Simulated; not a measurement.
# Si6Zr3Cu4, a composed functional: a self-consistent calculation at fixed positions

Program: an electronic-structure code (development build), plane waves with its own PAW datasets. The cell is strained, with displaced atoms. It was generated, and needn't be a real material.

## Input

Lengths are in Å, energies in eV and positions fractional. Keys for the starting density, mixing and convergence are left out.

```yaml
crystal:
  lattice:
    - [-0.021134, 3.752075, 0.005825]
    - [3.708198, -0.021134, 0.004441]
    - [1.826767, 1.843479, -13.928489]
  atoms:
    - { symbol: Si, position: [0.833345, 0.82954, 0.292812] }
    - { symbol: Si, position: [0.109122, 0.167281, 0.706003] }
    - { symbol: Zr, position: [0.961831, 0.015398, 0.000262] }
    - { symbol: Si, position: [0.813726, 0.267761, 0.485758] }
    - { symbol: Si, position: [0.305412, 0.827586, 0.506616] }
    - { symbol: Si, position: [0.412478, 0.442941, 0.087426] }
    - { symbol: Si, position: [0.575244, 0.613342, 0.926615] }
    - { symbol: Cu, position: [0.545365, 0.067173, 0.811056] }
    - { symbol: Cu, position: [0.145462, 0.617467, 0.816859] }
    - { symbol: Cu, position: [0.456611, 0.90172, 0.191799] }
    - { symbol: Cu, position: [0.942261, 0.393872, 0.177665] }
    - { symbol: Zr, position: [0.27776, 0.318952, 0.361864] }
    - { symbol: Zr, position: [0.714355, 0.679473, 0.651092] }
kpoints:
  mp_grid: { grid: [5, 5, 2], shift: [0.0, 0.0, 0.0] }
magnetization:
  spin_polarized: false
scf:
  occupations: { method: cold, width: 0.2805 }
  lower_state_search: "off"
hamiltonian:
  pseudopotentials: { kind: paw }
  xc: { exchange: r2scan, correlation: pbe }
basis:
  ecutwfc: 500
```

## Result

- Free energy: -42944.0761 eV per cell, -3303.3905 eV per atom (its zero depends on the PAW datasets)
- Energy extrapolated to zero smearing: -42944.0753 eV per cell
- Valence electrons: 136
- k-points at the start of the run: 26
- Spin: not polarised

Electrons near each atom are the smooth valence density's integral over a sphere (radii in Å: Si 1.40, Zr 1.40, Cu 1.40). The spheres may overlap, only waves up to 11 Å⁻¹ are summed, and the values aren't ionic charges.

| Atom | Electrons |
|---|---|
| Si 1 | 3.75 |
| Si 2 | 3.73 |
| Zr 3 | 10.05 |
| Si 4 | 3.68 |
| Si 5 | 3.53 |
| Si 6 | 4.08 |
| Si 7 | 3.89 |
| Cu 8 | 19.13 |
| Cu 9 | 19.05 |
| Cu 10 | 19.11 |
| Cu 11 | 19.16 |
| Zr 12 | 10.34 |
| Zr 13 | 10.16 |

Long-wave Fourier components of the smooth valence density, as its integral over the cell times exp(-iG·r), in electrons:

| h k l | d, Å | Re | Im |
|---|---|---|---|
| 0 0 1 | 13.934 | 23.9 | 0.23 |
| 0 0 2 | 6.967 | -39.8 | 0.05 |
| 0 0 3 | 4.644 | -39.3 | -3.22 |
| 1 0 0 | 3.720 | -2.41 | -4.84 |
| 1 0 1 | 3.717 | 3.67 | -4.54 |
| 0 1 0 | 3.677 | 3.63 | 3.15 |
| 0 1 1 | 3.675 | -5.33 | 3.34 |
| 0 0 4 | 3.483 | -5.43 | 2.09 |
| 1 0 -1 | 3.483 | 5.42 | 3.79 |
| 1 0 2 | 3.475 | 28.8 | 0.58 |
| 0 1 -1 | 3.447 | 19.0 | -0.58 |
| 0 1 2 | 3.441 | 6.49 | -2.00 |
| 1 0 -2 | 3.117 | -6.38 | 9.19 |
| 1 0 3 | 3.108 | 0.15 | 7.21 |

This state isn't known to be the ground state.
